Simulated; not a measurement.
# SmPt3, PBE: a self-consistent calculation at fixed positions

Program: an electronic-structure code (development build), plane waves with its own PAW datasets. The cell is strained, with displaced atoms. It was generated, and needn't be a real material.

## Input

Lengths are in Å, energies in eV and positions fractional. Keys for the starting density, mixing and convergence are left out.

```yaml
crystal:
  lattice:
    - [3.962133, -0.000477, -0.00915]
    - [-0.000477, 3.947431, -0.000615]
    - [-0.00915, -0.000615, 3.960272]
  atoms:
    - { symbol: Sm, position: [0.99437, 0.008387, 0.008395] }
    - { symbol: Pt, position: [0.005384, 0.485889, 0.505872] }
    - { symbol: Pt, position: [0.491074, 0.011505, 0.501802] }
    - { symbol: Pt, position: [0.495872, 0.494196, 0.991526] }
kpoints:
  mp_grid: { grid: [5, 5, 5], shift: [0.5, 0.5, 0.5] }
magnetization:
  spin_polarized: false
scf:
  occupations: { method: fermi_dirac }
  lower_state_search: "off"
hamiltonian:
  pseudopotentials: { kind: paw }
  xc: pbe
basis:
  ecutwfc: 420
```

## Result

- Free energy: -45811.6116 eV per cell, -11452.9029 eV per atom (its zero depends on the PAW datasets)
- Energy extrapolated to zero smearing: -45811.2210 eV per cell
- Valence electrons: 70
- k-points at the start of the run: 63
- Spin: not polarised

Electrons near each atom are the smooth valence density's integral over a sphere (radii in Å: Sm 1.40, Pt 1.40). The spheres may overlap, only waves up to 11 Å⁻¹ are summed, and the values aren't ionic charges.

| Atom | Electrons |
|---|---|
| Sm 1 | 14.26 |
| Pt 2 | 17.26 |
| Pt 3 | 17.26 |
| Pt 4 | 17.25 |

Long-wave Fourier components of the smooth valence density, as its integral over the cell times exp(-iG·r), in electrons:

| h k l | d, Å | Re | Im |
|---|---|---|---|
| 1 0 0 | 3.962 | -2.37 | -1.16 |
| 0 0 1 | 3.960 | -2.40 | 0.77 |
| 0 1 0 | 3.947 | -2.37 | -3.21 |
| 1 0 -1 | 2.808 | -2.17 | 1.64 |
| 1 -1 0 | 2.797 | -1.98 | 0.55 |
| 0 1 -1 | 2.796 | -2.17 | 2.05 |
| 1 1 0 | 2.796 | -2.11 | 0.08 |
| 0 1 1 | 2.795 | -2.09 | -0.39 |
| 1 0 1 | 2.795 | -2.07 | 0.23 |
| 1 1 -1 | 2.288 | 29.8 | 0.98 |
| 1 -1 -1 | 2.288 | 29.7 | 0.78 |
| 1 -1 1 | 2.281 | 29.6 | 0.22 |
| 1 1 1 | 2.280 | 29.6 | 0.41 |
| 2 0 0 | 1.981 | 23.6 | 0.94 |

This state isn't known to be the ground state.
